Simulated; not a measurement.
# Cu2O4Ag2, PBE: a self-consistent calculation at fixed positions

Program: an electronic-structure code (development build), plane waves with its own PAW datasets. The cell is strained, with displaced atoms. It was generated, and needn't be a real material.

## Input

Lengths are in Å, energies in eV and positions fractional. Keys for the starting density, mixing and convergence are left out.

```yaml
crystal:
  lattice:
    - [1.534809, 2.594999, 0.083117]
    - [-1.486475, 2.567093, 0.132898]
    - [-0.203042, 0.508674, 12.480761]
  atoms:
    - { symbol: Cu, position: [0.86543, 0.05794, 0.994865] }
    - { symbol: Cu, position: [0.037248, 0.046338, 0.505214] }
    - { symbol: O, position: [0.263541, 0.29407, 0.100014] }
    - { symbol: O, position: [0.567191, 0.749835, 0.584132] }
    - { symbol: O, position: [0.312763, 0.310335, 0.410125] }
    - { symbol: O, position: [0.647215, 0.758572, 0.906427] }
    - { symbol: Ag, position: [0.416902, 0.38134, 0.243622] }
    - { symbol: Ag, position: [0.713365, 0.697344, 0.752885] }
kpoints:
  mp_grid: { grid: [7, 7, 2], shift: [0.5, 0.5, 0.5] }
magnetization:
  spin_polarized: false
scf:
  occupations: { method: fermi_dirac }
  lower_state_search: "off"
hamiltonian:
  pseudopotentials: { kind: paw }
  xc: pbe
basis:
  ecutwfc: 420
```

## Result

- Free energy: -30691.6943 eV per cell, -3836.4618 eV per atom (its zero depends on the PAW datasets)
- Energy extrapolated to zero smearing: -30691.5642 eV per cell
- Valence electrons: 100
- k-points at the start of the run: 49
- Spin: not polarised

Electrons near each atom are the smooth valence density's integral over a sphere (radii in Å: Cu 1.40, O 0.95, Ag 1.40). The spheres may overlap, only waves up to 11 Å⁻¹ are summed, and the values aren't ionic charges.

| Atom | Electrons |
|---|---|
| Cu 1 | 18.88 |
| Cu 2 | 19.58 |
| O 3 | 5.56 |
| O 4 | 5.66 |
| O 5 | 5.59 |
| O 6 | 5.66 |
| Ag 7 | 18.20 |
| Ag 8 | 18.21 |

Long-wave Fourier components of the smooth valence density, as the integral over the cell of the density times exp(-iG·r), in electrons:

| h k l | d, Å | Re | Im |
|---|---|---|---|
| 0 0 1 | 12.443 | 0.68 | 0.83 |
| 0 0 2 | 6.222 | 10.2 | -0.73 |
| 0 0 3 | 4.148 | -4.47 | 3.22 |
| 0 0 4 | 3.111 | 42.6 | 1.29 |
| 1 0 0 | 2.628 | 1.77 | 9.49 |
| 0 1 0 | 2.582 | 11.2 | -5.15 |
| 1 0 1 | 2.578 | -25.8 | 19.8 |
| 1 1 0 | 2.574 | 5.94 | 2.54 |
| 1 0 -1 | 2.565 | 20.9 | 8.54 |
| 0 1 1 | 2.564 | -26.0 | 5.71 |
| 1 1 1 | 2.563 | 20.1 | 2.43 |
| 0 1 -1 | 2.493 | 25.1 | -7.80 |
| 0 0 5 | 2.489 | 2.58 | 5.86 |
| 1 1 -1 | 2.480 | -22.7 | 23.5 |

This state isn't known to be the ground state.
